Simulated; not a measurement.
# Zr2I6, a composed functional: a self-consistent calculation at fixed positions

Program: an electronic-structure code (development build), plane waves with its own PAW datasets. The cell matches entry 5910008 of the Crystallography Open Database, at 0.966 times its volume per atom.

## Input

Lengths are in Å, energies in eV and positions fractional. Keys for the starting density, mixing and convergence are left out.

```yaml
crystal:
  lattice:
    - [7.16776365, 0.0, 0.0]
    - [-3.58388182, 6.20746128, 0.0]
    - [0.0, 0.0, 6.56468284]
  atoms:
    - { symbol: Zr, position: [0.0, 0.0, 0.0] }
    - { symbol: Zr, position: [0.0, 0.0, 0.5] }
    - { symbol: I, position: [0.325, 0.0, 0.25] }
    - { symbol: I, position: [0.325, 0.325, 0.75] }
    - { symbol: I, position: [0.0, 0.325, 0.25] }
    - { symbol: I, position: [0.675, 0.0, 0.75] }
    - { symbol: I, position: [0.675, 0.675, 0.25] }
    - { symbol: I, position: [0.0, 0.675, 0.75] }
kpoints:
  mp_grid: { grid: [2, 2, 2], shift: [0, 0, 0] }
magnetization:
  spin_polarized: false
scf:
  occupations: { method: gaussian, width: 0.0418 }
hamiltonian:
  pseudopotentials: { kind: paw }
  xc:
    exchange: pbe
    correlation: pbe
    exx: { coeff: 0.111, omega: 0.318 }
basis:
  ecutwfc: 420
```

## Result

The hybrid ran on the mesh above. Its free energy and density were then corrected to a 3×3×3 mesh, by adding the change that a PBE run showed between the two meshes.

- Free energy: -53467.1265 eV per cell, -6683.3908 eV per atom (its zero depends on the PAW datasets)
- Valence electrons: 126
- k-points at the start of the run: 4
- Spin: not polarised

Electrons near each atom are the smooth valence density's integral over a sphere (radii in Å: Zr 1.40, I 1.40). The spheres may overlap, only waves up to 11 Å⁻¹ are summed, and the values aren't ionic charges.

| Atom | Electrons |
|---|---|
| Zr 1 | 10.02 |
| Zr 2 | 10.02 |
| I 3 | 15.17 |
| I 4 | 15.17 |
| I 5 | 15.17 |
| I 6 | 15.17 |
| I 7 | 15.17 |
| I 8 | 15.17 |

Long-wave Fourier components of the smooth valence density, as its integral over the cell times exp(-iG·r), in electrons:

| h k l | d, Å | Re | Im |
|---|---|---|---|
| 0 1 0 | 6.207 | 22.3 | 0.00 |
| 1 0 0 | 6.207 | 22.3 | 0.00 |
| 1 -1 0 | 6.207 | 22.3 | 0.00 |
| 1 -2 0 | 3.584 | -20.5 | 0.00 |
| 1 1 0 | 3.584 | -20.5 | 0.00 |
| 2 -1 0 | 3.584 | -20.5 | 0.00 |
| 0 0 2 | 3.282 | -52.7 | 0.00 |
| 1 -2 1 | 3.146 | -54.5 | 0.00 |
| 1 -2 -1 | 3.146 | 54.5 | 0.00 |
| 1 1 1 | 3.146 | -54.5 | 0.00 |
| 1 1 -1 | 3.146 | 54.5 | 0.00 |
| 2 -1 1 | 3.146 | 54.5 | 0.00 |
| 2 -1 -1 | 3.146 | -54.5 | 0.00 |
| 0 2 0 | 3.104 | 8.45 | 0.00 |

This state isn't known to be the ground state.
